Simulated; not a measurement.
# Li2Nb2O6, PBE: a self-consistent calculation at fixed positions

Program: an electronic-structure code (development build), plane waves with its own PAW datasets. The cell is strained, with displaced atoms. It was generated, and needn't be a real material.

## Input

Lengths are in Å, energies in eV and positions fractional. Keys for the starting density, mixing and convergence are left out.

```yaml
crystal:
  lattice:
    - [2.619312, 4.600025, 0.030865]
    - [-2.65935, 4.623141, 0.010218]
    - [-2.627987, 1.569448, 4.643581]
  atoms:
    - { symbol: Li, position: [0.213156, 0.549018, 0.747147] }
    - { symbol: Li, position: [0.770804, 0.481782, 0.251952] }
    - { symbol: Nb, position: [0.960821, 0.011687, 0.001465] }
    - { symbol: Nb, position: [0.511732, 0.997163, 0.464741] }
    - { symbol: O, position: [0.152342, 0.070712, 0.225644] }
    - { symbol: O, position: [0.741757, 0.912826, 0.23871] }
    - { symbol: O, position: [0.325668, 0.541277, 0.232833] }
    - { symbol: O, position: [0.90507, 0.816256, 0.780197] }
    - { symbol: O, position: [0.274767, 0.132247, 0.798918] }
    - { symbol: O, position: [0.643821, 0.52733, 0.76824] }
kpoints:
  mp_grid: { grid: [4, 5, 4], shift: [0.5, 0.0, 0.0] }
magnetization:
  spin_polarized: false
scf:
  occupations: { method: fermi_dirac }
  lower_state_search: "off"
hamiltonian:
  pseudopotentials: { kind: paw }
  xc: pbe
basis:
  ecutwfc: 420
```

## Result

- Free energy: -12925.2132 eV per cell, -1292.5213 eV per atom (its zero depends on the PAW datasets)
- Energy extrapolated to zero smearing: -12925.2124 eV per cell
- Valence electrons: 68
- k-points at the start of the run: 40
- Spin: not polarised

Electrons near each atom are the smooth valence density's integral over a sphere (radii in Å: Li 1.40, Nb 1.40, O 0.95). The spheres may overlap, only waves up to 11 Å⁻¹ are summed, and the values aren't ionic charges.

| Atom | Electrons |
|---|---|
| Li 1 | 4.17 |
| Li 2 | 2.65 |
| Nb 3 | 12.38 |
| Nb 4 | 11.78 |
| O 5 | 5.78 |
| O 6 | 5.97 |
| O 7 | 5.71 |
| O 8 | 5.72 |
| O 9 | 5.59 |
| O 10 | 5.75 |

Long-wave Fourier components of the smooth valence density, as its integral over the cell times exp(-iG·r), in electrons:

| h k l | d, Å | Re | Im |
|---|---|---|---|
| 0 0 1 | 4.647 | 5.29 | -2.12 |
| 1 1 0 | 4.366 | -1.43 | 2.78 |
| 0 1 1 | 4.364 | 0.71 | -6.71 |
| 1 0 0 | 4.352 | 1.24 | 0.77 |
| 1 1 1 | 3.862 | 16.4 | -1.71 |
| 0 1 0 | 3.843 | 16.8 | 3.50 |
| 1 0 -1 | 3.799 | 17.5 | -1.79 |
| 1 0 1 | 2.785 | 11.1 | 1.44 |
| 0 1 2 | 2.774 | 12.0 | -0.87 |
| 1 1 -1 | 2.768 | 10.2 | 2.20 |
| 1 2 1 | 2.667 | 1.50 | 0.55 |
| 2 1 0 | 2.646 | 6.63 | 2.86 |
| 1 -1 -1 | 2.639 | 2.96 | -3.30 |
| 1 1 2 | 2.395 | 1.30 | -4.10 |

This state isn't known to be the ground state.
